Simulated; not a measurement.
# Sr2F2Co2Ge2, LDA +U: a self-consistent calculation at fixed positions

Program: an electronic-structure code (development build), plane waves with its own PAW datasets. The cell is a known structure type with other elements put in, then strained and with its atoms displaced. It was generated, and needn't be a real material.

## Input

Lengths are in Å, energies in eV and positions fractional. Keys for the starting density, mixing and convergence are left out.

```yaml
crystal:
  lattice:
    - [3.797299, -0.022244, 0.071946]
    - [-0.022244, 4.028699, -0.026842]
    - [0.160814, -0.059998, 8.707837]
  atoms:
    - { symbol: Sr, position: [0.232143, 0.227528, 0.336824] }
    - { symbol: Sr, position: [0.769901, 0.735554, 0.652413] }
    - { symbol: F, position: [0.275546, 0.777916, 0.50351] }
    - { symbol: F, position: [0.710898, 0.238977, 0.505883] }
    - { symbol: Co, position: [0.253003, 0.736704, 0.998429], spin: 3.0 }
    - { symbol: Co, position: [0.77848, 0.223465, 0.990161], spin: -3.0 }
    - { symbol: Ge, position: [0.764352, 0.738447, 0.167691] }
    - { symbol: Ge, position: [0.245283, 0.240408, 0.84938] }
kpoints:
  mp_grid: { grid: [5, 5, 2], shift: [0.5, 0.5, 0.0] }
magnetization:
  spin_polarized: true
scf:
  occupations: { method: fermi_dirac, width: 0.0892 }
hamiltonian:
  pseudopotentials: { kind: paw }
  xc: lda
  hubbard:
    projectors: all-electron-ortho-atomic
    sites: [{ species: Co, l: d, u_eff: 4.92 }]
    double_counting: amf
basis:
  ecutwfc: 420
```

## Result

- Free energy: -27041.7613 eV per cell, -3380.2202 eV per atom (its zero depends on the PAW datasets)
- Energy extrapolated to zero smearing: -27041.7326 eV per cell
- Valence electrons: 96
- k-points at the start of the run: 26
- Spin: collinear
- Total spin moment of the cell: about 0.0 μB

Electrons near each atom are the smooth valence density's integral over a sphere (radii in Å: Sr 1.40, F 0.96, Co 1.39, Ge 1.40). The spheres may overlap, only waves up to 11 Å⁻¹ are summed, and the values aren't ionic charges. The spin moments are the program's own, from other spheres that don't overlap.

| Atom | Electrons | Spin moment, μB |
|---|---|---|
| Sr 1 | 8.18 | 0.00 |
| Sr 2 | 8.20 | 0.00 |
| F 3 | 6.73 | 0.00 |
| F 4 | 6.73 | 0.00 |
| Co 5 | 16.67 | -0.01 |
| Co 6 | 16.79 | 0.05 |
| Ge 7 | 13.16 | 0.00 |
| Ge 8 | 13.43 | 0.01 |

Long-wave Fourier components of the smooth valence density, as its integral over the cell times exp(-iG·r), in electrons:

| h k l | d, Å | Re | Im |
|---|---|---|---|
| 0 0 1 | 8.703 | 23.6 | 0.47 |
| 0 0 2 | 4.351 | 26.6 | 2.01 |
| 0 1 0 | 4.028 | 2.87 | 0.09 |
| 1 0 0 | 3.795 | 2.49 | -0.36 |
| 0 1 -1 | 3.674 | -9.76 | -1.35 |
| 0 1 1 | 3.637 | 8.87 | -0.83 |
| 1 0 1 | 3.527 | 12.2 | -1.90 |
| 1 0 -1 | 3.432 | -3.27 | -0.95 |
| 0 1 -2 | 2.976 | -24.5 | -3.45 |
| 0 1 2 | 2.937 | 29.0 | 1.08 |
| 1 0 2 | 2.914 | 23.0 | -1.83 |
| 0 0 3 | 2.901 | 3.71 | 7.54 |
| 1 0 -2 | 2.809 | -24.6 | -1.54 |
| 1 -1 0 | 2.778 | -6.98 | 1.50 |

This state isn't known to be the ground state.
